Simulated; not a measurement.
# O6Nb2Co2, revPBE: a self-consistent calculation at fixed positions

Program: an electronic-structure code (development build), plane waves with its own PAW datasets. The cell is a known structure type with other elements put in, at an estimated volume. It was generated, and needn't be a real material.

## Input

Lengths are in Å, energies in eV and positions fractional. Keys for the starting density, mixing and convergence are left out.

```yaml
crystal:
  lattice:
    - [2.34275279, -1.65998757, -4.21621289]
    - [0.0, 2.87123998, -4.21621289]
    - [3.21066221, 1.65998757, 4.21621289]
  atoms:
    - { symbol: O, position: [0.555, 0.96, 0.75] }
    - { symbol: O, position: [0.235, 0.555, 0.75] }
    - { symbol: O, position: [0.96, 0.235, 0.75] }
    - { symbol: O, position: [0.445, 0.04, 0.25] }
    - { symbol: O, position: [0.765, 0.445, 0.25] }
    - { symbol: O, position: [0.04, 0.765, 0.25] }
    - { symbol: Nb, position: [0.142, 0.142, 0.426] }
    - { symbol: Nb, position: [0.858, 0.858, 0.574] }
    - { symbol: Co, position: [0.358, 0.358, 0.074] }
    - { symbol: Co, position: [0.642, 0.642, 0.926] }
kpoints:
  mp_grid: { grid: [4, 4, 4], shift: [0.0, 0.0, 0.5] }
magnetization:
  spin_polarized: false
scf:
  occupations: { method: fermi_dirac }
  lower_state_search: "off"
hamiltonian:
  pseudopotentials: { kind: paw }
  xc: revpbe
basis:
  ecutwfc: 420
```

## Result

- Free energy: -22786.8321 eV per cell, -2278.6832 eV per atom (its zero depends on the PAW datasets)
- Energy extrapolated to zero smearing: -22786.6855 eV per cell
- Valence electrons: 96
- k-points at the start of the run: 12
- Spin: not polarised

Electrons near each atom are the smooth valence density's integral over a sphere (radii in Å: O 0.95, Nb 1.40, Co 1.39). The spheres may overlap, only waves up to 11 Å⁻¹ are summed, and the values aren't ionic charges.

| Atom | Electrons |
|---|---|
| O 1 | 5.78 |
| O 2 | 5.78 |
| O 3 | 5.78 |
| O 4 | 5.78 |
| O 5 | 5.78 |
| O 6 | 5.78 |
| Nb 7 | 12.10 |
| Nb 8 | 12.10 |
| Co 9 | 16.74 |
| Co 10 | 16.74 |

Long-wave Fourier components of the smooth valence density, as its integral over the cell times exp(-iG·r), in electrons:

| h k l | d, Å | Re | Im |
|---|---|---|---|
| 0 0 1 | 4.708 | 9.32 | 0.00 |
| 0 1 0 | 4.216 | -5.56 | 0.00 |
| 1 0 0 | 4.216 | -5.56 | 0.00 |
| 1 1 -1 | 4.216 | -5.56 | 0.00 |
| 1 0 -1 | 3.745 | -13.4 | 0.00 |
| 1 1 0 | 3.745 | -13.4 | 0.00 |
| 0 1 -1 | 3.745 | -13.4 | 0.00 |
| 0 1 1 | 2.758 | -29.6 | 0.00 |
| 1 0 1 | 2.758 | -29.6 | 0.00 |
| 1 1 -2 | 2.758 | -29.6 | 0.00 |
| 1 2 -1 | 2.550 | 22.9 | 0.00 |
| 1 -1 0 | 2.550 | 22.9 | 0.00 |
| 2 1 -1 | 2.550 | 22.9 | 0.00 |
| 0 1 -2 | 2.380 | 2.04 | 0.00 |

This state isn't known to be the ground state.
